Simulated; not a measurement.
# Ru2LaSi2, PBE: a self-consistent calculation at fixed positions

Program: an electronic-structure code (development build), plane waves with its own PAW datasets. The cell is a known structure type with other elements put in, then strained and with its atoms displaced. It was generated, and needn't be a real material.

## Input

Lengths are in Å, energies in eV and positions fractional. Keys for the starting density, mixing and convergence are left out.

```yaml
crystal:
  lattice:
    - [0.076767, 4.081333, -0.094768]
    - [4.309135, 0.076767, 0.02462]
    - [2.163855, 2.191049, -5.068573]
  atoms:
    - { symbol: Ru, position: [0.746044, 0.264661, 0.521456] }
    - { symbol: Ru, position: [0.292864, 0.696195, 0.486371] }
    - { symbol: La, position: [0.918742, 0.973174, 0.048539] }
    - { symbol: Si, position: [0.286661, 0.389329, 0.272142] }
    - { symbol: Si, position: [0.657894, 0.62154, 0.790073] }
kpoints:
  mp_grid: { grid: [5, 5, 4], shift: [0.5, 0.0, 0.0] }
magnetization:
  spin_polarized: false
scf:
  occupations: { method: fermi_dirac }
  lower_state_search: "off"
hamiltonian:
  pseudopotentials: { kind: paw }
  xc: pbe
basis:
  ecutwfc: 420
```

## Result

- Free energy: -19280.8619 eV per cell, -3856.1724 eV per atom (its zero depends on the PAW datasets)
- Energy extrapolated to zero smearing: -19280.8099 eV per cell
- Valence electrons: 51
- k-points at the start of the run: 51
- Spin: not polarised

Electrons near each atom are the smooth valence density's integral over a sphere (radii in Å: Ru 1.40, La 1.40, Si 1.40). The spheres may overlap, only waves up to 11 Å⁻¹ are summed, and the values aren't ionic charges.

| Atom | Electrons |
|---|---|
| Ru 1 | 15.48 |
| Ru 2 | 15.47 |
| La 3 | 8.36 |
| Si 4 | 4.45 |
| Si 5 | 3.59 |

Long-wave Fourier components of the smooth valence density, as its integral over the cell times exp(-iG·r), in electrons:

| h k l | d, Å | Re | Im |
|---|---|---|---|
| 0 0 1 | 5.029 | -19.0 | -1.68 |
| 0 1 0 | 3.978 | -2.11 | 0.48 |
| 0 1 1 | 3.941 | 10.8 | 0.61 |
| 1 0 1 | 3.839 | 2.90 | 1.15 |
| 1 0 0 | 3.719 | 0.18 | 2.89 |
| 1 1 1 | 3.017 | -13.4 | 1.84 |
| 1 -1 0 | 2.907 | -11.8 | 6.02 |
| 0 1 -1 | 2.662 | 5.53 | 1.84 |
| 1 0 2 | 2.650 | 4.79 | -0.58 |
| 0 1 2 | 2.629 | -3.49 | -2.31 |
| 1 1 2 | 2.616 | 19.6 | -0.71 |
| 1 -1 1 | 2.563 | 18.8 | -4.16 |
| 1 1 0 | 2.559 | 18.2 | 1.74 |
| 1 0 -1 | 2.533 | 6.97 | 2.09 |

This state isn't known to be the ground state.
